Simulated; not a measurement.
# S8Hg2Sn2Ag4, PBE: a self-consistent calculation at fixed positions

Program: an electronic-structure code (development build), plane waves with its own PAW datasets. The cell is a known structure type with other elements put in, then strained and with its atoms displaced. It was generated, and needn't be a real material.

## Input

Lengths are in Å, energies in eV and positions fractional. Keys for the starting density, mixing and convergence are left out.

```yaml
crystal:
  lattice:
    - [8.174548, -0.026531, -0.028776]
    - [-0.023016, 7.081778, -0.000223]
    - [-0.023774, -0.000213, 6.768544]
  atoms:
    - { symbol: S, position: [0.032018, 0.653263, 0.149911] }
    - { symbol: S, position: [0.491707, 0.370878, 0.644088] }
    - { symbol: Hg, position: [0.002687, 0.63261, 0.528782] }
    - { symbol: Hg, position: [0.502548, 0.375668, 0.055307] }
    - { symbol: S, position: [0.256095, 0.182995, 0.147172] }
    - { symbol: S, position: [0.253218, 0.800806, 0.629266] }
    - { symbol: S, position: [0.733556, 0.168443, 0.126796] }
    - { symbol: S, position: [0.752244, 0.791273, 0.604346] }
    - { symbol: Sn, position: [0.975294, 0.344464, 0.034026] }
    - { symbol: Sn, position: [0.492102, 0.656559, 0.54598] }
    - { symbol: Ag, position: [0.226997, 0.170091, 0.493216] }
    - { symbol: Ag, position: [0.250917, 0.853299, 0.989865] }
    - { symbol: Ag, position: [0.753418, 0.151308, 0.517265] }
    - { symbol: Ag, position: [0.776296, 0.823899, 0.010199] }
    - { symbol: S, position: [0.99854, 0.366801, 0.657255] }
    - { symbol: S, position: [0.521874, 0.685164, 0.159164] }
kpoints:
  mp_grid: { grid: [3, 3, 3], shift: [0.0, 0.0, 0.0] }
magnetization:
  spin_polarized: false
scf:
  occupations: { method: fermi_dirac }
  lower_state_search: "off"
hamiltonian:
  pseudopotentials: { kind: paw }
  xc: pbe
basis:
  ecutwfc: 420
```

## Result

- Free energy: -77254.0934 eV per cell, -4828.3808 eV per atom (its zero depends on the PAW datasets)
- Energy extrapolated to zero smearing: -77254.0787 eV per cell
- Valence electrons: 192
- k-points at the start of the run: 14
- Spin: not polarised

Electrons near each atom are the smooth valence density's integral over a sphere (radii in Å: S 1.32, Hg 1.40, Sn 1.40, Ag 1.40). The spheres may overlap, only waves up to 11 Å⁻¹ are summed, and the values aren't ionic charges.

| Atom | Electrons |
|---|---|
| S 1 | 5.39 |
| S 2 | 5.51 |
| Hg 3 | 19.02 |
| Hg 4 | 18.73 |
| S 5 | 5.35 |
| S 6 | 5.49 |
| S 7 | 5.36 |
| S 8 | 5.44 |
| Sn 9 | 12.24 |
| Sn 10 | 12.65 |
| Ag 11 | 18.03 |
| Ag 12 | 18.03 |
| Ag 13 | 17.92 |
| Ag 14 | 18.00 |
| S 15 | 5.71 |
| S 16 | 5.40 |

Long-wave Fourier components of the smooth valence density, as its integral over the cell times exp(-iG·r), in electrons:

| h k l | d, Å | Re | Im |
|---|---|---|---|
| 1 0 0 | 8.174 | 4.72 | 0.65 |
| 0 1 0 | 7.082 | -6.29 | 2.81 |
| 0 0 1 | 6.768 | -1.64 | -1.92 |
| 1 -1 0 | 5.370 | 2.48 | -6.80 |
| 1 1 0 | 5.335 | 1.91 | 4.63 |
| 1 0 -1 | 5.231 | -11.1 | -1.56 |
| 1 0 1 | 5.195 | -10.4 | 6.07 |
| 0 1 -1 | 4.893 | 11.0 | 10.9 |
| 0 1 1 | 4.893 | -8.18 | 10.3 |
| 1 -1 -1 | 4.216 | 9.94 | -2.07 |
| 1 1 -1 | 4.200 | 7.53 | -3.20 |
| 1 -1 1 | 4.197 | 4.63 | -14.7 |
| 1 1 1 | 4.181 | 12.1 | 0.15 |
| 2 0 0 | 4.087 | -9.57 | 2.14 |

This state isn't known to be the ground state.
